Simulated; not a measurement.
# Nb3Ge6, r2SCAN: a self-consistent calculation at fixed positions

Program: an electronic-structure code (development build), plane waves with its own PAW datasets. The cell is disordered. It was generated, and needn't be a real material.

## Input

Lengths are in Å, energies in eV and positions fractional. Keys for the starting density, mixing and convergence are left out.

```yaml
crystal:
  lattice:
    - [5.033794, -0.491452, 0.110494]
    - [0.78703, 5.909227, 0.187343]
    - [-0.685521, -0.026734, 4.80788]
  atoms:
    - { symbol: Nb, position: [0.810627, 0.217813, 0.147745] }
    - { symbol: Nb, position: [0.893965, 0.697018, 0.068377] }
    - { symbol: Nb, position: [0.418579, 0.586827, 0.281498] }
    - { symbol: Ge, position: [0.620102, 0.870106, 0.640457] }
    - { symbol: Ge, position: [0.060665, 0.924634, 0.511739] }
    - { symbol: Ge, position: [0.883181, 0.52693, 0.569947] }
    - { symbol: Ge, position: [0.361634, 0.007079, 0.985011] }
    - { symbol: Ge, position: [0.389996, 0.174882, 0.424777] }
    - { symbol: Ge, position: [0.285494, 0.385071, 0.809722] }
kpoints:
  mp_grid: { grid: [4, 3, 4], shift: [0.5, 0.5, 0.0] }
magnetization:
  spin_polarized: false
scf:
  occupations: { method: cold, width: 0.1041 }
  lower_state_search: "off"
hamiltonian:
  pseudopotentials: { kind: paw }
  xc: r2scan
basis:
  ecutwfc: 500
```

## Result

- Free energy: -39502.3855 eV per cell, -4389.1539 eV per atom (its zero depends on the PAW datasets)
- Energy extrapolated to zero smearing: -39502.3855 eV per cell
- Valence electrons: 123
- k-points at the start of the run: 24
- Spin: not polarised

Electrons near each atom are the smooth valence density's integral over a sphere (radii in Å: Nb 1.40, Ge 1.40). The spheres may overlap, only waves up to 11 Å⁻¹ are summed, and the values aren't ionic charges.

| Atom | Electrons |
|---|---|
| Nb 1 | 11.32 |
| Nb 2 | 11.61 |
| Nb 3 | 11.65 |
| Ge 4 | 13.58 |
| Ge 5 | 13.43 |
| Ge 6 | 13.49 |
| Ge 7 | 13.43 |
| Ge 8 | 13.65 |
| Ge 9 | 13.33 |

Long-wave Fourier components of the smooth valence density, as the integral over the cell of the density times exp(-iG·r), in electrons:

| h k l | d, Å | Re | Im |
|---|---|---|---|
| 0 1 0 | 5.960 | 5.45 | 2.26 |
| 1 0 0 | 5.020 | -5.51 | -6.07 |
| 0 0 1 | 4.822 | -11.5 | -0.03 |
| 1 1 0 | 3.911 | -22.3 | 3.24 |
| 1 -1 0 | 3.772 | 4.90 | -14.8 |
| 0 1 1 | 3.770 | -5.33 | -4.59 |
| 0 1 -1 | 3.728 | 2.53 | -4.58 |
| 1 0 -1 | 3.704 | -6.76 | -4.06 |
| 1 0 1 | 3.288 | -0.74 | -2.65 |
| 1 1 -1 | 3.172 | 3.58 | 21.3 |
| 1 -1 -1 | 3.120 | -1.46 | 1.94 |
| 0 2 0 | 2.980 | 11.0 | 2.39 |
| 1 1 1 | 2.919 | -1.43 | -20.8 |
| 1 -1 1 | 2.841 | -14.0 | 9.93 |

This state isn't known to be the ground state.
